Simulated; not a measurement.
# F6RhZn, PBE: a self-consistent calculation at fixed positions

Program: an electronic-structure code (development build), plane waves with its own PAW datasets. The cell is a known structure type with other elements put in, then strained and with its atoms displaced. It was generated, and needn't be a real material.

## Input

Lengths are in Å, energies in eV and positions fractional. Keys for the starting density, mixing and convergence are left out.

```yaml
crystal:
  lattice:
    - [2.276939, 4.306925, -0.212176]
    - [-2.507483, 4.44003, -0.071543]
    - [-0.052799, -3.066662, 4.60885]
  atoms:
    - { symbol: F, position: [0.236517, 0.614938, 0.780347] }
    - { symbol: F, position: [0.911431, 0.250915, 0.778873] }
    - { symbol: F, position: [0.62106, 0.919604, 0.784234] }
    - { symbol: F, position: [0.745567, 0.391069, 0.235905] }
    - { symbol: F, position: [0.096206, 0.768162, 0.232851] }
    - { symbol: F, position: [0.38066, 0.126002, 0.247453] }
    - { symbol: Rh, position: [0.995744, 0.005065, 0.999862] }
    - { symbol: Zn, position: [0.50657, 0.490071, 0.507877] }
kpoints:
  mp_grid: { grid: [5, 5, 4], shift: [0.0, 0.5, 0.0] }
magnetization:
  spin_polarized: false
scf:
  occupations: { method: fermi_dirac }
  lower_state_search: "off"
hamiltonian:
  pseudopotentials: { kind: paw }
  xc: pbe
basis:
  ecutwfc: 420
```

## Result

- Free energy: -14568.8228 eV per cell, -1821.1029 eV per atom (its zero depends on the PAW datasets)
- Energy extrapolated to zero smearing: -14568.7105 eV per cell
- Valence electrons: 71
- k-points at the start of the run: 51
- Spin: not polarised

Electrons near each atom are the smooth valence density's integral over a sphere (radii in Å: F 0.96, Rh 1.40, Zn 1.40). The spheres may overlap, only waves up to 11 Å⁻¹ are summed, and the values aren't ionic charges.

| Atom | Electrons |
|---|---|
| F 1 | 6.74 |
| F 2 | 6.75 |
| F 3 | 6.83 |
| F 4 | 6.72 |
| F 5 | 6.73 |
| F 6 | 6.79 |
| Rh 7 | 17.73 |
| Zn 8 | 11.59 |

Long-wave Fourier components of the smooth valence density, as its integral over the cell times exp(-iG·r), in electrons:

| h k l | d, Å | Re | Im |
|---|---|---|---|
| 0 0 1 | 4.501 | 8.46 | 0.14 |
| 1 1 -1 | 4.235 | 5.00 | 0.60 |
| 0 1 0 | 4.115 | 4.15 | -2.29 |
| 1 0 0 | 3.826 | 4.63 | 0.53 |
| 1 0 -1 | 3.636 | 24.2 | -0.14 |
| 0 1 -1 | 3.587 | 23.5 | 0.75 |
| 1 1 0 | 3.554 | 23.4 | 1.55 |
| 1 1 -2 | 2.762 | 15.6 | 0.94 |
| 0 1 1 | 2.681 | 14.8 | 0.61 |
| 1 2 -1 | 2.548 | 0.27 | 2.39 |
| 1 0 1 | 2.502 | 14.5 | 0.65 |
| 2 1 -1 | 2.422 | 3.07 | 0.23 |
| 1 -1 0 | 2.386 | 3.25 | -1.14 |
| 1 0 -2 | 2.346 | 0.10 | 0.58 |

This state isn't known to be the ground state.
